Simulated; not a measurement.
# Y2Te2, PBE with spin-orbit coupling: a self-consistent calculation at fixed positions

Program: an electronic-structure code (development build), plane waves with its own PAW datasets. The cell is a known structure type with other elements put in, then strained and with its atoms displaced. It was generated, and needn't be a real material.

## Input

Lengths are in Å, energies in eV and positions fractional. Keys for the starting density, mixing and convergence are left out.

```yaml
crystal:
  lattice:
    - [4.239514, 0.040088, -0.00259]
    - [-2.08504, 3.657186, -0.033428]
    - [-0.004232, -0.065512, 7.226085]
  atoms:
    - { symbol: "Y", position: [0.017704, 0.984322, 0.966204] }
    - { symbol: "Y", position: [0.915387, 0.939285, 0.484945] }
    - { symbol: Te, position: [0.317653, 0.669231, 0.302854] }
    - { symbol: Te, position: [0.626361, 0.324484, 0.763534] }
kpoints:
  mp_grid: { grid: [5, 5, 3], shift: [0.5, 0.5, 0.5] }
magnetization:
  noncollinear: true
  spin_orbit: true
scf:
  occupations: { method: fermi_dirac, width: 0.0455 }
hamiltonian:
  pseudopotentials: { kind: paw_fr }
  xc: pbe
basis:
  ecutwfc: 420
```

## Result

- Free energy: -21667.5690 eV per cell, -5416.8922 eV per atom (its zero depends on the PAW datasets)
- Energy extrapolated to zero smearing: -21667.5589 eV per cell
- Valence electrons: 54
- k-points at the start of the run: 38
- Spin: spinor wavefunctions, with every site's spin moment under 0.01 μB

Electrons near each atom are the smooth valence density's integral over a sphere (radii in Å: Y 1.40, Te 1.40). The spheres may overlap, only waves up to 11 Å⁻¹ are summed, and the values aren't ionic charges.

| Atom | Electrons |
|---|---|
| Y 1 | 9.01 |
| Y 2 | 9.14 |
| Te 3 | 14.39 |
| Te 4 | 14.38 |

Long-wave Fourier components of the smooth valence density, as its integral over the cell times exp(-iG·r), in electrons:

| h k l | d, Å | Re | Im |
|---|---|---|---|
| 0 0 1 | 7.225 | -3.67 | 1.83 |
| 1 0 0 | 3.703 | -0.23 | 0.40 |
| 0 1 0 | 3.676 | 2.14 | 2.88 |
| 1 -1 0 | 3.643 | 2.62 | -1.97 |
| 0 0 2 | 3.613 | -7.40 | 12.5 |
| 1 0 -1 | 3.309 | 17.0 | 2.39 |
| 0 1 -1 | 3.301 | -16.1 | -6.13 |
| 1 0 1 | 3.282 | -14.1 | -2.33 |
| 1 -1 1 | 3.264 | 19.1 | -2.34 |
| 0 1 1 | 3.252 | 18.8 | -4.40 |
| 1 -1 -1 | 3.242 | -16.0 | -8.59 |
| 0 1 -2 | 2.601 | 18.4 | 4.07 |
| 1 0 -2 | 2.599 | 12.5 | 2.48 |
| 1 -1 2 | 2.576 | 11.9 | 1.41 |

This state isn't known to be the ground state.
